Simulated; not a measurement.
# KSr7S8, LDA: a self-consistent calculation at fixed positions

Program: an electronic-structure code (development build), plane waves with its own PAW datasets. The cell is a crystal's, with a point defect. It was generated, and needn't be a real material.

## Input

Lengths are in Å, energies in eV and positions fractional. Keys for the starting density, mixing and convergence are left out.

```yaml
crystal:
  lattice:
    - [0.0, 6.07358208, 6.07358208]
    - [6.07358208, 0.0, 6.07358208]
    - [6.07358208, 6.07358208, 0.0]
  atoms:
    - { symbol: K, position: [0.0, 0.0, 0.0] }
    - { symbol: Sr, position: [0.0, 0.0, 0.5] }
    - { symbol: Sr, position: [0.0, 0.5, 0.0] }
    - { symbol: Sr, position: [0.0, 0.5, 0.5] }
    - { symbol: Sr, position: [0.5, 0.0, 0.0] }
    - { symbol: Sr, position: [0.5, 0.0, 0.5] }
    - { symbol: Sr, position: [0.5, 0.5, 0.0] }
    - { symbol: Sr, position: [0.5, 0.5, 0.5] }
    - { symbol: S, position: [0.25, 0.25, 0.25] }
    - { symbol: S, position: [0.25, 0.25, 0.75], spin: 0.1667 }
    - { symbol: S, position: [0.25, 0.75, 0.25], spin: 0.1667 }
    - { symbol: S, position: [0.25, 0.75, 0.75], spin: 0.1667 }
    - { symbol: S, position: [0.75, 0.25, 0.25], spin: 0.1667 }
    - { symbol: S, position: [0.75, 0.25, 0.75], spin: 0.1667 }
    - { symbol: S, position: [0.75, 0.75, 0.25], spin: 0.1667 }
    - { symbol: S, position: [0.75, 0.75, 0.75] }
kpoints:
  mp_grid: { grid: [3, 3, 3], shift: [0.0, 0.0, 0.0] }
magnetization:
  spin_polarized: true
scf:
  occupations: { method: fermi_dirac }
hamiltonian:
  pseudopotentials: { kind: paw }
  xc: lda
basis:
  ecutwfc: 420
```

## Result

- Free energy: -32594.6462 eV per cell, -2037.1654 eV per atom (its zero depends on the PAW datasets)
- Energy extrapolated to zero smearing: -32594.5306 eV per cell
- Valence electrons: 127
- k-points at the start of the run: 4
- Spin: collinear, with every site's spin moment under 0.01 μB

Electrons near each atom are the smooth valence density's integral over a sphere (radii in Å: K 1.40, Sr 1.40, S 1.32). The spheres may overlap, only waves up to 11 Å⁻¹ are summed, and the values aren't ionic charges.

| Atom | Electrons |
|---|---|
| K 1 | 7.91 |
| Sr 2 | 8.03 |
| Sr 3 | 8.03 |
| Sr 4 | 8.03 |
| Sr 5 | 8.03 |
| Sr 6 | 8.03 |
| Sr 7 | 8.03 |
| Sr 8 | 8.04 |
| S 9 | 5.30 |
| S 10 | 5.27 |
| S 11 | 5.27 |
| S 12 | 5.27 |
| S 13 | 5.27 |
| S 14 | 5.27 |
| S 15 | 5.27 |
| S 16 | 5.30 |

Long-wave Fourier components of the smooth valence density, as its integral over the cell times exp(-iG·r), in electrons:

| h k l | d, Å | Re | Im |
|---|---|---|---|
| 0 0 1 | 7.013 | -0.45 | 0.00 |
| 0 1 0 | 7.013 | -0.45 | 0.00 |
| 1 0 0 | 7.013 | -0.45 | 0.00 |
| 1 1 1 | 7.013 | -0.45 | 0.00 |
| 0 1 1 | 6.074 | -0.25 | 0.00 |
| 1 0 1 | 6.074 | -0.25 | 0.00 |
| 1 1 0 | 6.074 | -0.25 | 0.00 |
| 0 1 -1 | 4.295 | 0.10 | 0.00 |
| 1 0 -1 | 4.295 | 0.10 | 0.00 |
| 1 1 2 | 4.295 | 0.10 | 0.00 |
| 1 2 1 | 4.295 | 0.10 | 0.00 |
| 1 -1 0 | 4.295 | 0.10 | 0.00 |
| 2 1 1 | 4.295 | 0.10 | 0.00 |
| 0 1 2 | 3.663 | 0.25 | 0.00 |

This state isn't known to be the ground state.
